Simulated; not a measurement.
# Ag2F4Ni2, r2SCAN +U: a self-consistent calculation at fixed positions

Program: an electronic-structure code (development build), plane waves with its own PAW datasets. The cell is a known structure type with other elements put in, at an estimated volume. It was generated, and needn't be a real material.

## Input

Lengths are in Å, energies in eV and positions fractional. Keys for the starting density, mixing and convergence are left out.

```yaml
crystal:
  lattice:
    - [1.57179011, 0.90747065, 6.40970606]
    - [-1.57179113, 2.7224241, 0.0]
    - [4.71537236, -0.90747065, -6.40970606]
  atoms:
    - { symbol: Ag, position: [0.0, 0.0, 0.0] }
    - { symbol: Ag, position: [0.5, 0.0, 0.5] }
    - { symbol: F, position: [0.2224, 0.8888, 0.8888] }
    - { symbol: F, position: [0.7224, 0.8888, 0.3888] }
    - { symbol: F, position: [0.2776, 0.1112, 0.6112] }
    - { symbol: F, position: [0.7776, 0.1112, 0.1112] }
    - { symbol: Ni, position: [0.0, 0.5, 0.5], spin: 2.0 }
    - { symbol: Ni, position: [0.5, 0.5, 0.0], spin: 2.0 }
kpoints:
  mp_grid: { grid: [4, 7, 4], shift: [0.5, 0.0, 0.0] }
magnetization:
  spin_polarized: true
scf:
  occupations: { method: methfessel_paxton, width: 0.0553 }
hamiltonian:
  pseudopotentials: { kind: paw }
  xc: r2scan
  hubbard:
    projectors: all-electron-ortho-atomic
    sites: [{ species: Ni, l: d, u_eff: 2.94 }]
basis:
  ecutwfc: 500
```

## Result

- Free energy: -30134.2744 eV per cell, -3766.7843 eV per atom (its zero depends on the PAW datasets)
- Energy extrapolated to zero smearing: -30134.2746 eV per cell
- Valence electrons: 102
- k-points at the start of the run: 56
- Spin: collinear
- Total spin moment of the cell: about 3.5 μB

Electrons near each atom are the smooth valence density's integral over a sphere (radii in Å: Ag 1.40, F 0.96, Ni 1.38). The spheres may overlap, only waves up to 11 Å⁻¹ are summed, and the values aren't ionic charges. The spin moments are the program's own, from other spheres that don't overlap.

| Atom | Electrons | Spin moment, μB |
|---|---|---|
| Ag 1 | 18.05 | 0.00 |
| Ag 2 | 18.05 | 0.00 |
| F 3 | 6.77 | 0.07 |
| F 4 | 6.77 | 0.07 |
| F 5 | 6.77 | 0.07 |
| F 6 | 6.77 | 0.07 |
| Ni 7 | 17.27 | 1.58 |
| Ni 8 | 17.27 | 1.58 |

Long-wave Fourier components of the smooth valence density, as its integral over the cell times exp(-iG·r), in electrons:

| h k l | d, Å | Re | Im |
|---|---|---|---|
| 1 0 -1 | 6.410 | -12.0 | 0.00 |
| 2 0 -2 | 3.205 | 43.1 | 0.00 |
| 0 1 -2 | 2.696 | 13.4 | 0.00 |
| 0 1 0 | 2.696 | 13.4 | 0.00 |
| 1 0 1 | 2.696 | 13.4 | 0.00 |
| 1 1 -1 | 2.619 | 51.3 | 0.00 |
| 1 -1 1 | 2.619 | 51.3 | 0.00 |
| 0 0 2 | 2.619 | 51.4 | 0.00 |
| 1 -1 -1 | 2.369 | 26.8 | 0.00 |
| 1 1 -3 | 2.369 | 26.8 | 0.00 |
| 2 0 0 | 2.369 | 26.8 | 0.00 |
| 2 1 -2 | 2.222 | -20.1 | 0.00 |
| 2 -1 0 | 2.222 | -20.1 | 0.00 |
| 1 0 -3 | 2.222 | -20.2 | 0.00 |

This state isn't known to be the ground state.
